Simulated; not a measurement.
# W2Se, a composed functional: a self-consistent calculation at fixed positions

Program: an electronic-structure code (development build), plane waves with its own PAW datasets. The cell is a known structure type with other elements put in, at an estimated volume. It was generated, and needn't be a real material.

## Input

Lengths are in Å, energies in eV and positions fractional. Keys for the starting density, mixing and convergence are left out.

```yaml
crystal:
  lattice:
    - [0.0, 3.460443, 3.460443]
    - [3.460443, 0.0, 3.460443]
    - [3.460443, 3.460443, 0.0]
  atoms:
    - { symbol: W, position: [0.25, 0.25, 0.25] }
    - { symbol: W, position: [0.75, 0.75, 0.75] }
    - { symbol: Se, position: [0.0, 0.0, 0.0] }
kpoints:
  mp_grid: { grid: [3, 3, 3], shift: [0, 0, 0] }
magnetization:
  spin_polarized: false
scf:
  occupations: { method: fermi_dirac, width: 0.0338 }
hamiltonian:
  pseudopotentials: { kind: paw }
  xc: { preset: r2scan0, exx: 0.184 }
basis:
  ecutwfc: 500
```

## Result

The hybrid ran on the mesh above. Its free energy and density were then corrected to a 5×5×5 mesh, by adding the change that an r2SCAN run showed between the two meshes.

- Free energy: -26256.0109 eV per cell, -8752.0036 eV per atom (its zero depends on the PAW datasets)
- Valence electrons: 44
- k-points at the start of the run: 4
- Spin: not polarised

Electrons near each atom are the smooth valence density's integral over a sphere (radii in Å: W 1.40, Se 1.40). The spheres may overlap, only waves up to 11 Å⁻¹ are summed, and the values aren't ionic charges.

| Atom | Electrons |
|---|---|
| W 1 | 11.75 |
| W 2 | 11.75 |
| Se 3 | 14.84 |

Long-wave Fourier components of the smooth valence density, as its integral over the cell times exp(-iG·r), in electrons:

| h k l | d, Å | Re | Im |
|---|---|---|---|
| 0 0 1 | 3.996 | 12.5 | 0.00 |
| 0 1 0 | 3.996 | 12.5 | 0.00 |
| 1 0 0 | 3.996 | 12.5 | 0.00 |
| 1 1 1 | 3.996 | 12.5 | 0.00 |
| 0 1 1 | 3.460 | -4.88 | 0.00 |
| 1 0 1 | 3.460 | -4.88 | 0.00 |
| 1 1 0 | 3.460 | -4.88 | 0.00 |
| 0 1 -1 | 2.447 | 20.3 | 0.00 |
| 1 0 -1 | 2.447 | 20.3 | 0.00 |
| 1 1 2 | 2.447 | 20.3 | 0.00 |
| 1 2 1 | 2.447 | 20.3 | 0.00 |
| 1 -1 0 | 2.447 | 20.3 | 0.00 |
| 2 1 1 | 2.447 | 20.3 | 0.00 |
| 0 2 1 | 2.087 | 7.98 | 0.00 |

This state isn't known to be the ground state.
